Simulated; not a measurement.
# TbV3B, PBE: a self-consistent calculation at fixed positions

Program: an electronic-structure code (development build), plane waves with its own PAW datasets. The cell is a known structure type with other elements put in, at an estimated volume. It was generated, and needn't be a real material.

## Input

Lengths are in Å, energies in eV and positions fractional. Keys for the starting density, mixing and convergence are left out.

```yaml
crystal:
  lattice:
    - [4.17634408, 0.0, 0.0]
    - [0.0, 4.17634408, 0.0]
    - [0.0, 0.0, 4.17634408]
  atoms:
    - { symbol: Tb, position: [0.0, 0.0, 0.0], spin: 6.0 }
    - { symbol: V, position: [0.0, 0.5, 0.5], spin: -2.0 }
    - { symbol: V, position: [0.5, 0.0, 0.5], spin: 2.0 }
    - { symbol: V, position: [0.5, 0.5, 0.0], spin: -2.0 }
    - { symbol: B, position: [0.5, 0.5, 0.5] }
kpoints:
  mp_grid: { grid: [4, 4, 4], shift: [0.0, 0.0, 0.0] }
magnetization:
  spin_polarized: true
scf:
  occupations: { method: fermi_dirac, width: 0.0144 }
hamiltonian:
  pseudopotentials: { kind: paw }
  xc: pbe
basis:
  ecutwfc: 420
```

## Result

- Free energy: -18835.6327 eV per cell, -3767.1265 eV per atom (its zero depends on the PAW datasets)
- Energy extrapolated to zero smearing: -18835.6301 eV per cell
- Valence electrons: 61
- k-points at the start of the run: 18
- Spin: collinear
- Total spin moment of the cell: about 5.4 μB

Electrons near each atom are the smooth valence density's integral over a sphere (radii in Å: Tb 1.40, V 1.40, B 1.15). The spheres may overlap, only waves up to 11 Å⁻¹ are summed, and the values aren't ionic charges. The spin moments are the program's own, from other spheres that don't overlap.

| Atom | Electrons | Spin moment, μB |
|---|---|---|
| Tb 1 | 17.03 | 6.02 |
| V 2 | 12.43 | -0.64 |
| V 3 | 12.43 | 0.75 |
| V 4 | 12.43 | -0.64 |
| B 5 | 3.38 | 0.03 |

Long-wave Fourier components of the smooth valence density, as its integral over the cell times exp(-iG·r), in electrons:

| h k l | d, Å | Re | Im |
|---|---|---|---|
| 0 0 1 | 4.176 | 1.98 | 0.00 |
| 0 1 0 | 4.176 | 1.98 | 0.00 |
| 1 0 0 | 4.176 | 1.98 | 0.00 |
| 0 1 1 | 2.953 | 4.60 | 0.00 |
| 0 1 -1 | 2.953 | 4.60 | 0.00 |
| 1 0 1 | 2.953 | 4.59 | 0.00 |
| 1 0 -1 | 2.953 | 4.59 | 0.00 |
| 1 1 0 | 2.953 | 4.60 | 0.00 |
| 1 -1 0 | 2.953 | 4.60 | 0.00 |
| 1 1 1 | 2.411 | 29.2 | 0.00 |
| 1 1 -1 | 2.411 | 29.2 | 0.00 |
| 1 -1 1 | 2.411 | 29.2 | 0.00 |
| 1 -1 -1 | 2.411 | 29.2 | 0.00 |
| 0 0 2 | 2.088 | 26.5 | 0.00 |

This state isn't known to be the ground state. An open f shell has many self-consistent states, and a run often ends in a higher one.
